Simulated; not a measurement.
# Ni4Se4Tl2, r2SCAN +U: a self-consistent calculation at fixed positions

Program: an electronic-structure code (development build), plane waves with its own PAW datasets. The cell is strained, with displaced atoms. It was generated, and needn't be a real material.

## Input

Lengths are in Å, energies in eV and positions fractional. Keys for the starting density, mixing and convergence are left out.

```yaml
crystal:
  lattice:
    - [-2.035079, 1.803808, 6.621135]
    - [3.861325, -0.080095, -0.037114]
    - [-0.160191, 7.610449, -0.160119]
  atoms:
    - { symbol: Ni, position: [0.492448, 0.295251, 0.645116] }
    - { symbol: Ni, position: [0.495079, 0.25384, 0.101343] }
    - { symbol: Ni, position: [0.493573, 0.740342, 0.87637] }
    - { symbol: Ni, position: [0.533789, 0.747984, 0.353718] }
    - { symbol: Se, position: [0.730858, 0.3741, 0.315185] }
    - { symbol: Se, position: [0.734428, 0.396314, 0.827942] }
    - { symbol: Se, position: [0.275014, 0.629812, 0.171076] }
    - { symbol: Se, position: [0.291135, 0.695616, 0.679255] }
    - { symbol: Tl, position: [0.016375, 0.026564, 0.995543] }
    - { symbol: Tl, position: [0.011603, 0.008102, 0.496093] }
  symmetry: { detect: false, time_reversal: true }
kpoints:
  mp_grid: { grid: [3, 5, 3], shift: [0.5, 0.0, 0.5] }
magnetization:
  spin_polarized: true
scf:
  occupations: { method: fermi_dirac }
  lower_state_search: "off"
hamiltonian:
  pseudopotentials: { kind: paw }
  xc: r2scan
  hubbard:
    projectors: all-electron-ortho-atomic
    sites: [{ species: Ni, l: d, u_eff: 2.38 }]
basis:
  ecutwfc: 500
```

## Result

- Free energy: -68209.6894 eV per cell, -6820.9689 eV per atom (its zero depends on the PAW datasets)
- Energy extrapolated to zero smearing: -68209.6306 eV per cell
- Valence electrons: 162
- k-points at the start of the run: 23
- Spin: collinear
- Total spin moment of the cell: about 2.7 μB

Electrons near each atom are the smooth valence density's integral over a sphere (radii in Å: Ni 1.38, Se 1.40, Tl 1.40). The spheres may overlap, only waves up to 11 Å⁻¹ are summed, and the values aren't ionic charges. The spin moments are the program's own, from other spheres that don't overlap.

| Atom | Electrons | Spin moment, μB |
|---|---|---|
| Ni 1 | 17.63 | 1.18 |
| Ni 2 | 17.68 | 1.11 |
| Ni 3 | 17.83 | 1.03 |
| Ni 4 | 17.57 | -1.08 |
| Se 5 | 15.23 | -0.01 |
| Se 6 | 15.23 | 0.12 |
| Se 7 | 15.23 | 0.07 |
| Se 8 | 15.30 | 0.06 |
| Tl 9 | 11.21 | 0.01 |
| Tl 10 | 11.18 | 0.01 |

Long-wave Fourier components of the smooth valence density, as the integral over the cell of the density times exp(-iG·r), in electrons:

| h k l | d, Å | Re | Im |
|---|---|---|---|
| 0 0 1 | 7.391 | 6.84 | 1.62 |
| 1 0 0 | 6.637 | -53.9 | 0.10 |
| 1 0 1 | 5.648 | -0.57 | -5.45 |
| 1 0 -1 | 4.442 | -8.27 | 0.33 |
| 1 -1 0 | 3.725 | -5.82 | -2.60 |
| 0 0 2 | 3.695 | -16.0 | 0.89 |
| 0 1 0 | 3.684 | -19.9 | 3.08 |
| 1 0 2 | 3.613 | -17.5 | -0.72 |
| 1 -1 1 | 3.470 | 2.57 | -0.53 |
| 0 1 1 | 3.340 | -1.80 | -3.70 |
| 2 0 1 | 3.337 | -5.39 | 6.42 |
| 2 0 0 | 3.319 | 26.7 | -0.82 |
| 0 1 -1 | 3.256 | -1.54 | -2.52 |
| 1 -1 -1 | 3.200 | -8.79 | 0.01 |

This state isn't known to be the ground state.
